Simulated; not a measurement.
# Pd3LuB, PBE: a self-consistent calculation at fixed positions

Program: an electronic-structure code (development build), plane waves with its own PAW datasets. The cell matches entry 1511229 of the Crystallography Open Database, at 1.026 times its volume per atom.

## Input

Lengths are in Å, energies in eV and positions fractional. Keys for the starting density, mixing and convergence are left out.

```yaml
crystal:
  lattice:
    - [4.125103, 0.0, 0.0]
    - [0.0, 4.125103, 0.0]
    - [0.0, 0.0, 4.125103]
  atoms:
    - { symbol: Pd, position: [0.0, 0.5, 0.5] }
    - { symbol: Pd, position: [0.5, 0.0, 0.5] }
    - { symbol: Pd, position: [0.5, 0.5, 0.0] }
    - { symbol: Lu, position: [0.0, 0.0, 0.0] }
    - { symbol: B, position: [0.5, 0.5, 0.5] }
kpoints:
  mp_grid: { grid: [4, 4, 4], shift: [0.0, 0.0, 0.0] }
magnetization:
  spin_polarized: false
scf:
  occupations: { method: fermi_dirac }
  lower_state_search: "off"
hamiltonian:
  pseudopotentials: { kind: paw }
  xc: pbe
basis:
  ecutwfc: 420
```

## Result

- Free energy: -35809.5231 eV per cell, -7161.9046 eV per atom (its zero depends on the PAW datasets)
- Energy extrapolated to zero smearing: -35809.4625 eV per cell
- Valence electrons: 82
- k-points at the start of the run: 10
- Spin: not polarised

Electrons near each atom are the smooth valence density's integral over a sphere (radii in Å: Pd 1.40, Lu 1.40, B 1.15). The spheres may overlap, only waves up to 11 Å⁻¹ are summed, and the values aren't ionic charges.

| Atom | Electrons |
|---|---|
| Pd 1 | 17.71 |
| Pd 2 | 17.71 |
| Pd 3 | 17.71 |
| Lu 4 | 22.94 |
| B 5 | 3.50 |

Long-wave Fourier components of the smooth valence density, as its integral over the cell times exp(-iG·r), in electrons:

| h k l | d, Å | Re | Im |
|---|---|---|---|
| 0 0 1 | 4.125 | 3.87 | 0.00 |
| 0 1 0 | 4.125 | 3.87 | 0.00 |
| 1 0 0 | 4.125 | 3.87 | 0.00 |
| 0 1 1 | 2.917 | 6.77 | 0.00 |
| 0 1 -1 | 2.917 | 6.77 | 0.00 |
| 1 0 1 | 2.917 | 6.77 | 0.00 |
| 1 0 -1 | 2.917 | 6.77 | 0.00 |
| 1 1 0 | 2.917 | 6.77 | 0.00 |
| 1 -1 0 | 2.917 | 6.77 | 0.00 |
| 1 1 1 | 2.382 | 41.7 | 0.00 |
| 1 1 -1 | 2.382 | 41.7 | 0.00 |
| 1 -1 1 | 2.382 | 41.7 | 0.00 |
| 1 -1 -1 | 2.382 | 41.7 | 0.00 |
| 0 0 2 | 2.063 | 36.6 | 0.00 |

This state isn't known to be the ground state.
